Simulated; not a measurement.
# Sr4O8Cr2, PBE: a self-consistent calculation at fixed positions

Program: an electronic-structure code (development build), plane waves with its own PAW datasets. The cell is a known structure type with other elements put in, at an estimated volume. It was generated, and needn't be a real material.

## Input

Lengths are in Å, energies in eV and positions fractional. Keys for the starting density, mixing and convergence are left out.

```yaml
crystal:
  lattice:
    - [3.198745, 5.048036, 0.0]
    - [3.198745, -5.048036, 0.0]
    - [0.0, 0.0, -7.79769]
  atoms:
    - { symbol: Sr, position: [0.1882, 0.8118, 0.75] }
    - { symbol: Sr, position: [0.8118, 0.1882, 0.25] }
    - { symbol: O, position: [0.72758, 0.81244, 0.75] }
    - { symbol: O, position: [0.27242, 0.18756, 0.25] }
    - { symbol: O, position: [0.81244, 0.72758, 0.25] }
    - { symbol: O, position: [0.18756, 0.27242, 0.75] }
    - { symbol: O, position: [0.24929, 0.75071, 0.43598] }
    - { symbol: O, position: [0.75071, 0.24929, 0.93598] }
    - { symbol: O, position: [0.75071, 0.24929, 0.56402] }
    - { symbol: O, position: [0.24929, 0.75071, 0.06402] }
    - { symbol: Sr, position: [0.5, 0.5, 0.0] }
    - { symbol: Sr, position: [0.5, 0.5, 0.5] }
    - { symbol: Cr, position: [0.85361, 0.14639, 0.75] }
    - { symbol: Cr, position: [0.14639, 0.85361, 0.25] }
kpoints:
  mp_grid: { grid: [4, 4, 3], shift: [0.0, 0.0, 0.0] }
magnetization:
  spin_polarized: false
scf:
  occupations: { method: methfessel_paxton, width: 0.2867 }
  lower_state_search: "off"
hamiltonian:
  pseudopotentials: { kind: paw }
  xc: pbe
basis:
  ecutwfc: 420
```

## Result

- Free energy: -25484.9502 eV per cell, -1820.3536 eV per atom (its zero depends on the PAW datasets)
- Energy extrapolated to zero smearing: -25484.8858 eV per cell
- Valence electrons: 116
- k-points at the start of the run: 14
- Spin: not polarised

Electrons near each atom are the smooth valence density's integral over a sphere (radii in Å: Sr 1.40, O 0.95, Cr 1.40). The spheres may overlap, only waves up to 11 Å⁻¹ are summed, and the values aren't ionic charges.

| Atom | Electrons |
|---|---|
| Sr 1 | 7.98 |
| Sr 2 | 7.98 |
| O 3 | 5.65 |
| O 4 | 5.65 |
| O 5 | 5.65 |
| O 6 | 5.65 |
| O 7 | 5.64 |
| O 8 | 5.64 |
| O 9 | 5.64 |
| O 10 | 5.64 |
| Sr 11 | 8.02 |
| Sr 12 | 8.02 |
| Cr 13 | 15.01 |
| Cr 14 | 15.01 |

Long-wave Fourier components of the smooth valence density, as its integral over the cell times exp(-iG·r), in electrons:

| h k l | d, Å | Re | Im |
|---|---|---|---|
| 0 1 0 | 5.404 | 8.02 | 0.00 |
| 1 0 0 | 5.404 | 8.02 | 0.00 |
| 1 -1 0 | 5.048 | -5.19 | 0.00 |
| 0 1 1 | 4.442 | 14.9 | 0.00 |
| 0 1 -1 | 4.442 | -14.9 | 0.00 |
| 1 0 1 | 4.442 | -14.9 | 0.00 |
| 1 0 -1 | 4.442 | 14.9 | 0.00 |
| 1 -1 1 | 4.238 | -23.2 | 0.00 |
| 1 -1 -1 | 4.238 | 23.2 | 0.00 |
| 0 0 2 | 3.899 | -27.4 | 0.00 |
| 1 1 0 | 3.199 | 39.7 | 0.00 |
| 0 1 2 | 3.162 | -27.5 | 0.00 |
| 0 1 -2 | 3.162 | -27.5 | 0.00 |
| 1 0 2 | 3.162 | -27.5 | 0.00 |

This state isn't known to be the ground state.
